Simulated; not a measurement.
# Nd2O2Cl2, r2SCAN: a self-consistent calculation at fixed positions

Program: an electronic-structure code (development build), plane waves with its own PAW datasets. The cell is a known structure type with other elements put in, at an estimated volume. It was generated, and needn't be a real material.

## Input

Lengths are in Å, energies in eV and positions fractional. Keys for the starting density, mixing and convergence are left out.

```yaml
crystal:
  lattice:
    - [4.039622, 0.0, 0.0]
    - [0.0, 4.039622, 0.0]
    - [0.0, 0.0, 6.750357]
  atoms:
    - { symbol: Nd, position: [0.0, 0.5, 0.178] }
    - { symbol: Nd, position: [0.5, 0.0, 0.822] }
    - { symbol: O, position: [0.0, 0.0, 0.0] }
    - { symbol: O, position: [0.5, 0.5, 0.0] }
    - { symbol: Cl, position: [0.0, 0.5, 0.635] }
    - { symbol: Cl, position: [0.5, 0.0, 0.365] }
kpoints:
  mp_grid: { grid: [5, 5, 3], shift: [0.5, 0.5, 0.5] }
magnetization:
  spin_polarized: false
scf:
  occupations: { method: fermi_dirac }
  lower_state_search: standard
hamiltonian:
  pseudopotentials: { kind: paw }
  xc: r2scan
basis:
  ecutwfc: 500
```

## Result

- Free energy: -18003.8188 eV per cell, -3000.6365 eV per atom (its zero depends on the PAW datasets)
- Energy extrapolated to zero smearing: -18003.4452 eV per cell
- Valence electrons: 54
- k-points at the start of the run: 38 (the crystal's symmetry wasn't imposed)
- Spin: not polarised

Electrons near each atom are the smooth valence density's integral over a sphere (radii in Å: Nd 1.40, O 0.95, Cl 1.28). The spheres may overlap, only waves up to 11 Å⁻¹ are summed, and the values aren't ionic charges.

| Atom | Electrons |
|---|---|
| Nd 1 | 11.49 |
| Nd 2 | 11.49 |
| O 3 | 5.73 |
| O 4 | 5.73 |
| Cl 5 | 6.27 |
| Cl 6 | 6.27 |

Long-wave Fourier components of the smooth valence density, as its integral over the cell times exp(-iG·r), in electrons:

| h k l | d, Å | Re | Im |
|---|---|---|---|
| 0 0 1 | 6.750 | 13.6 | 0.00 |
| 0 1 1 | 3.466 | 0.00 | 7.44 |
| 0 1 -1 | 3.466 | 0.00 | -7.44 |
| 1 0 1 | 3.466 | 0.00 | -7.44 |
| 1 0 -1 | 3.466 | 0.00 | 7.44 |
| 0 0 2 | 3.375 | -0.41 | 0.00 |
| 1 1 0 | 2.856 | -10.0 | 0.00 |
| 1 -1 0 | 2.856 | -10.0 | 0.00 |
| 1 1 1 | 2.631 | 7.35 | 0.00 |
| 1 1 -1 | 2.631 | 7.35 | 0.00 |
| 1 -1 1 | 2.631 | 7.33 | 0.00 |
| 1 -1 -1 | 2.631 | 7.33 | 0.00 |
| 0 1 2 | 2.590 | 0.00 | 13.9 |
| 0 1 -2 | 2.590 | 0.00 | -13.9 |

This state isn't known to be the ground state.
